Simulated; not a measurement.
# Sr2SiTaO6, PBEsol: a self-consistent calculation at fixed positions

Program: an electronic-structure code (development build), plane waves with its own PAW datasets. The cell is a known structure type with other elements put in, then strained and with its atoms displaced. It was generated, and needn't be a real material.

## Input

Lengths are in Å, energies in eV and positions fractional. Keys for the starting density, mixing and convergence are left out.

```yaml
crystal:
  lattice:
    - [0.111739, 5.595002, -0.002007]
    - [5.755228, 0.111739, 0.021397]
    - [2.918335, 2.854792, -3.79168]
  atoms:
    - { symbol: Sr, position: [0.785971, 0.27045, 0.476018] }
    - { symbol: Sr, position: [0.25903, 0.773682, 0.472266] }
    - { symbol: Si, position: [0.024527, 0.9928, 0.007699] }
    - { symbol: Ta, position: [0.485917, 0.49041, 0.021741] }
    - { symbol: O, position: [0.272766, 0.265619, 0.487937] }
    - { symbol: O, position: [0.752641, 0.741423, 0.49016] }
    - { symbol: O, position: [0.235104, 0.270024, 0.991502] }
    - { symbol: O, position: [0.254787, 0.768809, 0.996554] }
    - { symbol: O, position: [0.797802, 0.739833, 0.99228] }
    - { symbol: O, position: [0.756446, 0.256387, 0.983617] }
kpoints:
  mp_grid: { grid: [4, 4, 5], shift: [0.5, 0.0, 0.0] }
magnetization:
  spin_polarized: false
scf:
  occupations: { method: cold, width: 0.0186 }
  lower_state_search: "off"
hamiltonian:
  pseudopotentials: { kind: paw }
  xc: pbesol
basis:
  ecutwfc: 420
```

## Result

- Free energy: -20788.8470 eV per cell, -2078.8847 eV per atom (its zero depends on the PAW datasets)
- Energy extrapolated to zero smearing: -20788.8470 eV per cell
- Valence electrons: 73
- k-points at the start of the run: 40
- Spin: not polarised

Electrons near each atom are the smooth valence density's integral over a sphere (radii in Å: Sr 1.40, Si 1.40, Ta 1.40, O 0.95). The spheres may overlap, only waves up to 11 Å⁻¹ are summed, and the values aren't ionic charges.

| Atom | Electrons |
|---|---|
| Sr 1 | 8.09 |
| Sr 2 | 8.07 |
| Si 3 | 4.51 |
| Ta 4 | 12.24 |
| O 5 | 5.85 |
| O 6 | 5.76 |
| O 7 | 5.71 |
| O 8 | 5.79 |
| O 9 | 5.66 |
| O 10 | 5.70 |

Long-wave Fourier components of the smooth valence density, as its integral over the cell times exp(-iG·r), in electrons:

| h k l | d, Å | Re | Im |
|---|---|---|---|
| 0 1 0 | 4.604 | -8.51 | -0.42 |
| 0 1 1 | 4.570 | -6.55 | 0.65 |
| 1 0 1 | 4.507 | -6.13 | -0.10 |
| 1 0 0 | 4.503 | -4.50 | -1.30 |
| 1 1 1 | 4.091 | 8.21 | 1.31 |
| 1 -1 0 | 3.933 | 7.61 | -1.83 |
| 0 0 1 | 3.801 | 8.18 | -2.70 |
| 0 2 1 | 2.876 | 7.09 | 0.09 |
| 2 0 1 | 2.796 | 6.92 | -0.48 |
| 1 1 0 | 2.791 | 6.29 | -0.44 |
| 1 1 2 | 2.778 | 6.47 | -0.49 |
| 1 -1 1 | 2.741 | 5.76 | -0.71 |
| 1 -1 -1 | 2.725 | 5.62 | -0.24 |
| 1 2 1 | 2.465 | -4.89 | -0.56 |

This state isn't known to be the ground state.
